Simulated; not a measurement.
# NdSi4, a composed functional: a self-consistent calculation at fixed positions

Program: an electronic-structure code (development build), plane waves with its own PAW datasets. The cell is a known structure type with other elements put in, then strained and with its atoms displaced. It was generated, and needn't be a real material.

## Input

Lengths are in Å, energies in eV and positions fractional. Keys for the starting density, mixing and convergence are left out.

```yaml
crystal:
  lattice:
    - [-0.00111, 4.262536, 2.8e-05]
    - [4.261453, -0.00111, -0.000344]
    - [2.130573, 2.130681, -4.970483]
  atoms:
    - { symbol: Nd, position: [0.966018, 0.01406, 0.994181] }
    - { symbol: Si, position: [0.381866, 0.352451, 0.268736] }
    - { symbol: Si, position: [0.645685, 0.64139, 0.76374] }
    - { symbol: Si, position: [0.730681, 0.252574, 0.472664] }
    - { symbol: Si, position: [0.241081, 0.705086, 0.487299] }
kpoints:
  mp_grid: { grid: [5, 5, 4], shift: [0.5, 0.5, 0.0] }
magnetization:
  spin_polarized: false
scf:
  occupations: { method: fermi_dirac }
  lower_state_search: standard
hamiltonian:
  pseudopotentials: { kind: paw }
  xc: { exchange: r2scan, correlation: pbesol }
basis:
  ecutwfc: 500
```

## Result

- Free energy: -9917.8085 eV per cell, -1983.5617 eV per atom (its zero depends on the PAW datasets)
- Energy extrapolated to zero smearing: -9917.6385 eV per cell
- Valence electrons: 30
- k-points at the start of the run: 51
- Spin: not polarised

Electrons near each atom are the smooth valence density's integral over a sphere (radii in Å: Nd 1.40, Si 1.40). The spheres may overlap, only waves up to 11 Å⁻¹ are summed, and the values aren't ionic charges.

| Atom | Electrons |
|---|---|
| Nd 1 | 11.58 |
| Si 2 | 3.83 |
| Si 3 | 3.50 |
| Si 4 | 3.59 |
| Si 5 | 3.56 |

Long-wave Fourier components of the smooth valence density, as its integral over the cell times exp(-iG·r), in electrons:

| h k l | d, Å | Re | Im |
|---|---|---|---|
| 0 0 1 | 4.970 | 5.09 | -0.27 |
| 1 0 0 | 3.918 | 5.71 | 2.10 |
| 1 0 1 | 3.917 | 5.94 | 2.78 |
| 0 1 1 | 3.917 | 6.03 | -0.11 |
| 0 1 0 | 3.917 | 5.66 | -0.90 |
| 1 -1 0 | 3.014 | 6.30 | 1.85 |
| 1 1 1 | 3.013 | 6.56 | -0.16 |
| 1 0 -1 | 2.616 | 6.32 | 0.98 |
| 1 0 2 | 2.616 | 5.91 | 1.16 |
| 0 1 2 | 2.616 | 6.20 | -0.29 |
| 0 1 -1 | 2.616 | 6.70 | -0.50 |
| 1 -1 -1 | 2.578 | 6.36 | 1.19 |
| 1 -1 1 | 2.577 | 6.01 | 1.87 |
| 1 1 2 | 2.577 | 6.33 | 1.60 |

This state isn't known to be the ground state.
